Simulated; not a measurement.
# LuFe2O4, PBE: a self-consistent calculation at fixed positions

Program: an electronic-structure code (development build), plane waves with its own PAW datasets. The cell is strained, with displaced atoms. It was generated, and needn't be a real material.

## Input

Lengths are in Å, energies in eV and positions fractional. Keys for the starting density, mixing and convergence are left out.

```yaml
crystal:
  lattice:
    - [3.364962, 0.01894, 0.011947]
    - [-1.666079, 2.924865, -0.03839]
    - [0.018325, -2.047897, 8.424403]
  atoms:
    - { symbol: Lu, position: [0.983907, 0.006145, 0.007685] }
    - { symbol: Fe, position: [0.155845, 0.435511, 0.641067] }
    - { symbol: Fe, position: [0.773234, 0.541148, 0.349204] }
    - { symbol: O, position: [0.131561, 0.277788, 0.371998] }
    - { symbol: O, position: [0.842916, 0.768414, 0.625116] }
    - { symbol: O, position: [0.305322, 0.583367, 0.895577] }
    - { symbol: O, position: [0.694707, 0.427042, 0.139454] }
kpoints:
  mp_grid: { grid: [6, 6, 2], shift: [0.5, 0.0, 0.0] }
magnetization:
  spin_polarized: false
scf:
  occupations: { method: fermi_dirac }
  lower_state_search: "off"
hamiltonian:
  pseudopotentials: { kind: paw }
  xc: pbe
basis:
  ecutwfc: 420
```

## Result

- Free energy: -25964.2968 eV per cell, -3709.1853 eV per atom (its zero depends on the PAW datasets)
- Energy extrapolated to zero smearing: -25964.1328 eV per cell
- Valence electrons: 81
- k-points at the start of the run: 36
- Spin: not polarised

Electrons near each atom are the smooth valence density's integral over a sphere (radii in Å: Lu 1.40, Fe 1.40, O 0.95). The spheres may overlap, only waves up to 11 Å⁻¹ are summed, and the values aren't ionic charges.

| Atom | Electrons |
|---|---|
| Lu 1 | 23.26 |
| Fe 2 | 15.86 |
| Fe 3 | 16.49 |
| O 4 | 5.65 |
| O 5 | 5.64 |
| O 6 | 5.76 |
| O 7 | 5.81 |

Long-wave Fourier components of the smooth valence density, as its integral over the cell times exp(-iG·r), in electrons:

| h k l | d, Å | Re | Im |
|---|---|---|---|
| 0 0 1 | 8.401 | 5.26 | -2.67 |
| 0 0 2 | 4.201 | 13.4 | -2.45 |
| 0 1 -1 | 2.921 | 27.6 | -0.70 |
| 1 0 0 | 2.912 | 27.0 | 3.91 |
| 1 -1 0 | 2.880 | 21.0 | 3.67 |
| 1 0 -1 | 2.860 | -11.0 | -2.36 |
| 0 1 0 | 2.844 | -12.0 | -1.89 |
| 1 -1 1 | 2.841 | -7.69 | -1.13 |
| 0 0 3 | 2.800 | 37.2 | 1.46 |
| 0 1 -2 | 2.682 | 23.5 | 3.11 |
| 1 0 1 | 2.654 | 21.9 | 2.49 |
| 1 -1 -1 | 2.621 | 29.5 | 3.95 |
| 1 0 -2 | 2.540 | 17.8 | 3.64 |
| 1 -1 2 | 2.536 | 22.2 | 5.11 |

This state isn't known to be the ground state.
